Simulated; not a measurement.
# Au2O4Rb2, RPBE: a self-consistent calculation at fixed positions

Program: an electronic-structure code (development build), plane waves with its own PAW datasets. The cell is a known structure type with other elements put in, then strained and with its atoms displaced. It was generated, and needn't be a real material.

## Input

Lengths are in Å, energies in eV and positions fractional. Keys for the starting density, mixing and convergence are left out.

```yaml
crystal:
  lattice:
    - [4.839529, 0.021289, 0.009338]
    - [2.392997, -6.111946, -0.022757]
    - [-0.010608, -0.02478, -5.552942]
  atoms:
    - { symbol: Au, position: [0.944701, 0.008601, 0.745809] }
    - { symbol: Au, position: [0.981061, 0.009125, 0.237562] }
    - { symbol: O, position: [0.066716, 0.779877, 0.997979] }
    - { symbol: O, position: [0.910447, 0.180542, 0.489955] }
    - { symbol: O, position: [0.887629, 0.201276, 0.010629] }
    - { symbol: O, position: [0.110105, 0.788503, 0.50563] }
    - { symbol: Rb, position: [0.324376, 0.39424, 0.746231] }
    - { symbol: Rb, position: [0.701778, 0.626109, 0.242246] }
kpoints:
  mp_grid: { grid: [4, 3, 3], shift: [0.0, 0.5, 0.0] }
magnetization:
  spin_polarized: false
scf:
  occupations: { method: methfessel_paxton, width: 0.1667 }
  lower_state_search: "off"
hamiltonian:
  pseudopotentials: { kind: paw }
  xc: rpbe
basis:
  ecutwfc: 420
```

## Result

- Free energy: -35144.2595 eV per cell, -4393.0324 eV per atom (its zero depends on the PAW datasets)
- Energy extrapolated to zero smearing: -35144.2595 eV per cell
- Valence electrons: 80
- k-points at the start of the run: 19
- Spin: not polarised

Electrons near each atom are the smooth valence density's integral over a sphere (radii in Å: Au 1.40, O 0.95, Rb 1.40). The spheres may overlap, only waves up to 11 Å⁻¹ are summed, and the values aren't ionic charges.

| Atom | Electrons |
|---|---|
| Au 1 | 19.01 |
| Au 2 | 19.43 |
| O 3 | 5.75 |
| O 4 | 6.03 |
| O 5 | 5.98 |
| O 6 | 5.73 |
| Rb 7 | 7.50 |
| Rb 8 | 7.50 |

Long-wave Fourier components of the smooth valence density, as the integral over the cell of the density times exp(-iG·r), in electrons:

| h k l | d, Å | Re | Im |
|---|---|---|---|
| 0 1 0 | 6.122 | 29.0 | -0.52 |
| 0 0 1 | 5.553 | 1.02 | -0.40 |
| 1 0 0 | 4.514 | 42.0 | 7.98 |
| 1 1 0 | 4.487 | 41.5 | 7.75 |
| 0 1 1 | 4.131 | 6.52 | -0.53 |
| 0 1 -1 | 4.095 | -6.99 | 0.68 |
| 1 0 -1 | 3.514 | -5.92 | 3.78 |
| 1 0 1 | 3.491 | 7.83 | 0.30 |
| 1 1 -1 | 3.490 | 12.3 | 0.32 |
| 1 1 1 | 3.490 | -13.3 | 1.32 |
| 1 -1 0 | 3.134 | 25.0 | 6.79 |
| 1 2 0 | 3.107 | 24.0 | -0.20 |
| 0 2 0 | 3.061 | 9.23 | -5.07 |
| 0 0 2 | 2.776 | -11.9 | -3.03 |

This state isn't known to be the ground state.
